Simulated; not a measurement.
# Dy2Cr4C4, PBE: a self-consistent calculation at fixed positions

Program: an electronic-structure code (development build), plane waves with its own PAW datasets. The cell is a known structure type with other elements put in, then strained and with its atoms displaced. It was generated, and needn't be a real material.

## Input

Lengths are in Å, energies in eV and positions fractional. Keys for the starting density, mixing and convergence are left out.

```yaml
crystal:
  lattice:
    - [5.670862, -0.050256, 0.018686]
    - [-0.050256, 5.712582, 0.048845]
    - [0.012439, 0.032515, 3.738566]
  atoms:
    - { symbol: Dy, position: [0.007773, 0.000396, 0.995219] }
    - { symbol: Dy, position: [0.497946, 0.502443, 0.995137] }
    - { symbol: Cr, position: [0.369116, 0.873302, 0.484237] }
    - { symbol: Cr, position: [0.134642, 0.36209, 0.510617] }
    - { symbol: Cr, position: [0.636538, 0.134188, 0.511212] }
    - { symbol: Cr, position: [0.869256, 0.639136, 0.490815] }
    - { symbol: C, position: [0.17255, 0.665491, 0.500467] }
    - { symbol: C, position: [0.336203, 0.157694, 0.502917] }
    - { symbol: C, position: [0.841227, 0.334903, 0.508188] }
    - { symbol: C, position: [0.665233, 0.836592, 0.505204] }
kpoints:
  mp_grid: { grid: [3, 3, 5], shift: [0.0, 0.5, 0.0] }
magnetization:
  spin_polarized: false
scf:
  occupations: { method: fermi_dirac, width: 0.0136 }
  lower_state_search: "off"
hamiltonian:
  pseudopotentials: { kind: paw }
  xc: pbe
basis:
  ecutwfc: 420
```

## Result

- Free energy: -35704.2167 eV per cell, -3570.4217 eV per atom (its zero depends on the PAW datasets)
- Energy extrapolated to zero smearing: -35704.1903 eV per cell
- Valence electrons: 112
- k-points at the start of the run: 23
- Spin: not polarised

Electrons near each atom are the smooth valence density's integral over a sphere (radii in Å: Dy 1.40, Cr 1.40, C 1.06). The spheres may overlap, only waves up to 11 Å⁻¹ are summed, and the values aren't ionic charges.

| Atom | Electrons |
|---|---|
| Dy 1 | 18.08 |
| Dy 2 | 18.05 |
| Cr 3 | 15.97 |
| Cr 4 | 15.66 |
| Cr 5 | 15.75 |
| Cr 6 | 15.56 |
| C 7 | 4.71 |
| C 8 | 4.84 |
| C 9 | 4.79 |
| C 10 | 4.76 |

Long-wave Fourier components of the smooth valence density, as its integral over the cell times exp(-iG·r), in electrons:

| h k l | d, Å | Re | Im |
|---|---|---|---|
| 0 1 0 | 5.711 | 1.12 | -0.04 |
| 1 0 0 | 5.670 | 0.06 | -1.12 |
| 1 -1 0 | 4.060 | 7.64 | -0.22 |
| 1 1 0 | 3.989 | 6.76 | -0.76 |
| 0 0 1 | 3.738 | -25.2 | 1.01 |
| 0 1 1 | 3.153 | 1.32 | 0.11 |
| 1 0 1 | 3.131 | -0.50 | -0.53 |
| 1 0 -1 | 3.111 | 0.36 | -1.03 |
| 0 1 -1 | 3.103 | -3.00 | 0.67 |
| 0 2 0 | 2.856 | 15.9 | -0.42 |
| 2 0 0 | 2.835 | 16.1 | -0.54 |
| 1 -1 -1 | 2.760 | 42.8 | -1.16 |
| 1 1 1 | 2.751 | 40.8 | -0.09 |
| 1 -1 1 | 2.740 | 40.2 | 0.69 |

This state isn't known to be the ground state.
